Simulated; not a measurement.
# Ru2As4, PBE: a self-consistent calculation at fixed positions

Program: an electronic-structure code (development build), plane waves with its own PAW datasets. The cell is strained, with displaced atoms. It was generated, and needn't be a real material.

## Input

Lengths are in Å, energies in eV and positions fractional. Keys for the starting density, mixing and convergence are left out.

```yaml
crystal:
  lattice:
    - [5.444602, 0.028445, 0.004644]
    - [0.032404, 6.218959, 0.013517]
    - [0.00254, 0.006489, 2.979722]
  atoms:
    - { symbol: Ru, position: [7.8e-05, 0.004262, 0.996789] }
    - { symbol: Ru, position: [0.496882, 0.492503, 0.490777] }
    - { symbol: As, position: [0.171675, 0.373568, 0.008372] }
    - { symbol: As, position: [0.82927, 0.634095, 0.016704] }
    - { symbol: As, position: [0.675092, 0.14313, 0.494472] }
    - { symbol: As, position: [0.327426, 0.863632, 0.498964] }
kpoints:
  mp_grid: { grid: [4, 3, 6], shift: [0.5, 0.0, 0.0] }
magnetization:
  spin_polarized: false
scf:
  occupations: { method: fermi_dirac }
  lower_state_search: "off"
hamiltonian:
  pseudopotentials: { kind: paw }
  xc: pbe
basis:
  ecutwfc: 420
```

## Result

- Free energy: -31184.0687 eV per cell, -5197.3448 eV per atom (its zero depends on the PAW datasets)
- Energy extrapolated to zero smearing: -31184.0631 eV per cell
- Valence electrons: 92
- k-points at the start of the run: 36
- Spin: not polarised

Electrons near each atom are the smooth valence density's integral over a sphere (radii in Å: Ru 1.40, As 1.40). The spheres may overlap, only waves up to 11 Å⁻¹ are summed, and the values aren't ionic charges.

| Atom | Electrons |
|---|---|
| Ru 1 | 15.45 |
| Ru 2 | 15.51 |
| As 3 | 14.33 |
| As 4 | 14.24 |
| As 5 | 14.32 |
| As 6 | 14.24 |

Long-wave Fourier components of the smooth valence density, as its integral over the cell times exp(-iG·r), in electrons:

| h k l | d, Å | Re | Im |
|---|---|---|---|
| 0 1 0 | 6.219 | -1.16 | -0.97 |
| 1 0 0 | 5.444 | 0.38 | -0.22 |
| 1 1 0 | 4.118 | 10.5 | 0.84 |
| 1 -1 0 | 4.075 | 8.50 | -0.16 |
| 0 2 0 | 3.109 | 14.7 | 0.65 |
| 0 0 1 | 2.980 | -0.05 | -2.36 |
| 2 0 0 | 2.722 | -3.57 | 0.57 |
| 1 2 0 | 2.712 | 33.5 | -3.17 |
| 0 1 1 | 2.692 | -7.03 | 2.14 |
| 1 -2 0 | 2.688 | -31.3 | -0.15 |
| 0 1 -1 | 2.683 | -7.33 | -0.73 |
| 1 0 1 | 2.616 | 34.6 | 0.20 |
| 1 0 -1 | 2.612 | 33.3 | -0.11 |
| 2 1 0 | 2.503 | -21.6 | -0.14 |

This state isn't known to be the ground state.
